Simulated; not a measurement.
# ICN2, BLYP: a self-consistent calculation at fixed positions

Program: an electronic-structure code (development build), plane waves with its own PAW datasets. The cell is a known structure type with other elements put in, at an estimated volume. It was generated, and needn't be a real material.

## Input

Lengths are in Å, energies in eV and positions fractional. Keys for the starting density, mixing and convergence are left out.

```yaml
crystal:
  lattice:
    - [3.928838, 0.0, 0.0]
    - [-1.964419, 3.402478, 0.0]
    - [0.0, -2.268315, 5.39739]
  atoms:
    - { symbol: I, position: [0.0, 0.0, 0.0] }
    - { symbol: C, position: [0.5, 0.0, 0.5] }
    - { symbol: "N", position: [0.4175, 0.835, 0.2525] }
    - { symbol: "N", position: [0.5825, 0.165, 0.7475] }
kpoints:
  mp_grid: { grid: [5, 6, 4], shift: [0.5, 0.5, 0.0] }
magnetization:
  spin_polarized: false
scf:
  occupations: { method: fermi_dirac, width: 0.0271 }
  lower_state_search: "off"
hamiltonian:
  pseudopotentials: { kind: paw }
  xc: blyp
basis:
  ecutwfc: 420
```

## Result

- Free energy: -8548.2288 eV per cell, -2137.0572 eV per atom (its zero depends on the PAW datasets)
- Energy extrapolated to zero smearing: -8548.2255 eV per cell
- Valence electrons: 31
- k-points at the start of the run: 60
- Spin: not polarised

Electrons near each atom are the smooth valence density's integral over a sphere (radii in Å: I 1.40, C 1.06, N 1.02). The spheres may overlap, only waves up to 11 Å⁻¹ are summed, and the values aren't ionic charges.

| Atom | Electrons |
|---|---|
| I 1 | 14.86 |
| C 2 | 4.57 |
| N 3 | 4.92 |
| N 4 | 4.92 |

Long-wave Fourier components of the smooth valence density, as its integral over the cell times exp(-iG·r), in electrons:

| h k l | d, Å | Re | Im |
|---|---|---|---|
| 0 0 1 | 5.397 | 10.7 | 0.00 |
| 0 1 -1 | 3.330 | 2.27 | 0.00 |
| 1 0 0 | 3.330 | 2.26 | 0.00 |
| 1 -1 0 | 3.330 | 2.27 | 0.00 |
| 0 1 0 | 3.137 | 16.2 | 0.00 |
| 1 0 -1 | 3.137 | 16.2 | 0.00 |
| 1 -1 1 | 3.137 | 16.2 | 0.00 |
| 0 0 2 | 2.699 | 4.90 | 0.00 |
| 0 1 -2 | 2.605 | 7.77 | 0.00 |
| 1 0 1 | 2.605 | 7.78 | 0.00 |
| 1 -1 -1 | 2.605 | 7.78 | 0.00 |
| 0 1 1 | 2.346 | 10.8 | 0.00 |
| 1 0 -2 | 2.346 | 10.8 | 0.00 |
| 1 -1 2 | 2.346 | 10.7 | 0.00 |

This state isn't known to be the ground state.
